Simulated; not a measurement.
# YbBi2Mg2, a composed functional: a self-consistent calculation at fixed positions

Program: an electronic-structure code (development build), plane waves with its own PAW datasets. The cell matches entry 4326720 of the Crystallography Open Database, at 1.018 times its volume per atom.

## Input

Lengths are in Å, energies in eV and positions fractional. Keys for the starting density, mixing and convergence are left out.

```yaml
crystal:
  lattice:
    - [4.75411385, 0.0, 0.0]
    - [-2.37705693, 4.1171805, 0.0]
    - [0.0, 0.0, 7.69110555]
  atoms:
    - { symbol: Yb, position: [0.0, 0.0, 0.0] }
    - { symbol: Bi, position: [0.6667, 0.3333, 0.24119] }
    - { symbol: Bi, position: [0.3333, 0.6667, 0.75881] }
    - { symbol: Mg, position: [0.6667, 0.3333, 0.6308] }
    - { symbol: Mg, position: [0.3333, 0.6667, 0.3692] }
kpoints:
  mp_grid: { grid: [5, 5, 3], shift: [0.0, 0.0, 0.5] }
magnetization:
  spin_polarized: false
scf:
  occupations: { method: fermi_dirac, width: 0.0238 }
  lower_state_search: standard
hamiltonian:
  pseudopotentials: { kind: paw }
  xc: { exchange: r2scan, correlation: pbesol }
basis:
  ecutwfc: 500
```

## Result

- Free energy: -42529.1674 eV per cell, -8505.8335 eV per atom (its zero depends on the PAW datasets)
- Energy extrapolated to zero smearing: -42529.1674 eV per cell
- Valence electrons: 74
- k-points at the start of the run: 24
- Spin: not polarised

Electrons near each atom are the smooth valence density's integral over a sphere (radii in Å: Yb 1.40, Bi 1.40, Mg 1.40). The spheres may overlap, only waves up to 11 Å⁻¹ are summed, and the values aren't ionic charges.

| Atom | Electrons |
|---|---|
| Yb 1 | 21.99 |
| Bi 2 | 13.09 |
| Bi 3 | 13.09 |
| Mg 4 | 8.81 |
| Mg 5 | 8.81 |

Long-wave Fourier components of the smooth valence density, as its integral over the cell times exp(-iG·r), in electrons:

| h k l | d, Å | Re | Im |
|---|---|---|---|
| 0 0 1 | 7.691 | 11.2 | 0.00 |
| 1 -1 0 | 4.117 | 0.59 | 0.00 |
| 0 1 0 | 4.117 | 0.61 | 0.00 |
| 1 0 0 | 4.117 | 0.61 | 0.00 |
| 0 0 2 | 3.846 | -2.47 | 0.00 |
| 1 -1 1 | 3.630 | 15.9 | 0.00 |
| 1 -1 -1 | 3.630 | 29.8 | 0.00 |
| 0 1 1 | 3.630 | 15.9 | 0.00 |
| 0 1 -1 | 3.630 | 29.8 | 0.00 |
| 1 0 1 | 3.630 | 29.8 | 0.00 |
| 1 0 -1 | 3.630 | 15.9 | 0.00 |
| 1 -1 2 | 2.810 | 10.5 | 0.00 |
| 1 -1 -2 | 2.810 | 36.9 | 0.00 |
| 0 1 2 | 2.810 | 10.5 | 0.00 |

This state isn't known to be the ground state.
